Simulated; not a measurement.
# RbO3, r2SCAN: a self-consistent calculation at fixed positions

Program: an electronic-structure code (development build), plane waves with its own PAW datasets. The cell is a crystal's, with a point defect. It was generated, and needn't be a real material.

## Input

Lengths are in Å, energies in eV and positions fractional. Keys for the starting density, mixing and convergence are left out.

```yaml
crystal:
  lattice:
    - [2.98661, 1.75408, 2.687151]
    - [-3.002945, 1.75345, 2.705823]
    - [-0.008714, -3.500104, 2.691694]
  atoms:
    - { symbol: Rb, position: [0.023041, 0.011275, 0.003774] }
    - { symbol: O, position: [0.54375, 0.155401, 0.516092] }
    - { symbol: O, position: [0.510833, 0.522968, 0.134924] }
    - { symbol: O, position: [0.130183, 0.514916, 0.531794] }
kpoints:
  mp_grid: { grid: [4, 4, 4], shift: [0.0, 0.0, 0.5] }
magnetization:
  spin_polarized: false
scf:
  occupations: { method: fermi_dirac }
  lower_state_search: "off"
hamiltonian:
  pseudopotentials: { kind: paw }
  xc: r2scan
basis:
  ecutwfc: 500
```

## Result

- Free energy: -4970.7878 eV per cell, -1242.6970 eV per atom (its zero depends on the PAW datasets)
- Energy extrapolated to zero smearing: -4970.6582 eV per cell
- Valence electrons: 27
- k-points at the start of the run: 32
- Spin: not polarised

Electrons near each atom are the smooth valence density's integral over a sphere (radii in Å: Rb 1.40, O 0.95). The spheres may overlap, only waves up to 11 Å⁻¹ are summed, and the values aren't ionic charges.

| Atom | Electrons |
|---|---|
| Rb 1 | 7.45 |
| O 2 | 5.13 |
| O 3 | 5.13 |
| O 4 | 5.13 |

Long-wave Fourier components of the smooth valence density, as its integral over the cell times exp(-iG·r), in electrons:

| h k l | d, Å | Re | Im |
|---|---|---|---|
| 0 0 1 | 4.402 | -0.80 | -2.52 |
| 0 1 0 | 4.388 | -1.41 | -3.51 |
| 1 0 0 | 4.367 | -0.66 | -2.92 |
| 1 1 0 | 3.207 | 4.68 | 5.78 |
| 0 1 1 | 3.199 | 4.27 | 5.86 |
| 1 0 1 | 3.182 | 3.56 | 4.88 |
| 1 0 -1 | 3.024 | 1.76 | -1.79 |
| 0 1 -1 | 3.023 | 2.32 | 0.78 |
| 1 -1 0 | 2.995 | 1.84 | 0.10 |
| 1 1 1 | 2.695 | 7.88 | -11.2 |
| 1 1 -1 | 2.500 | 10.5 | -4.14 |
| 1 -1 -1 | 2.480 | 11.1 | 3.50 |
| 1 -1 1 | 2.472 | 11.1 | -3.68 |
| 0 0 2 | 2.201 | 8.04 | -5.30 |

This state isn't known to be the ground state.
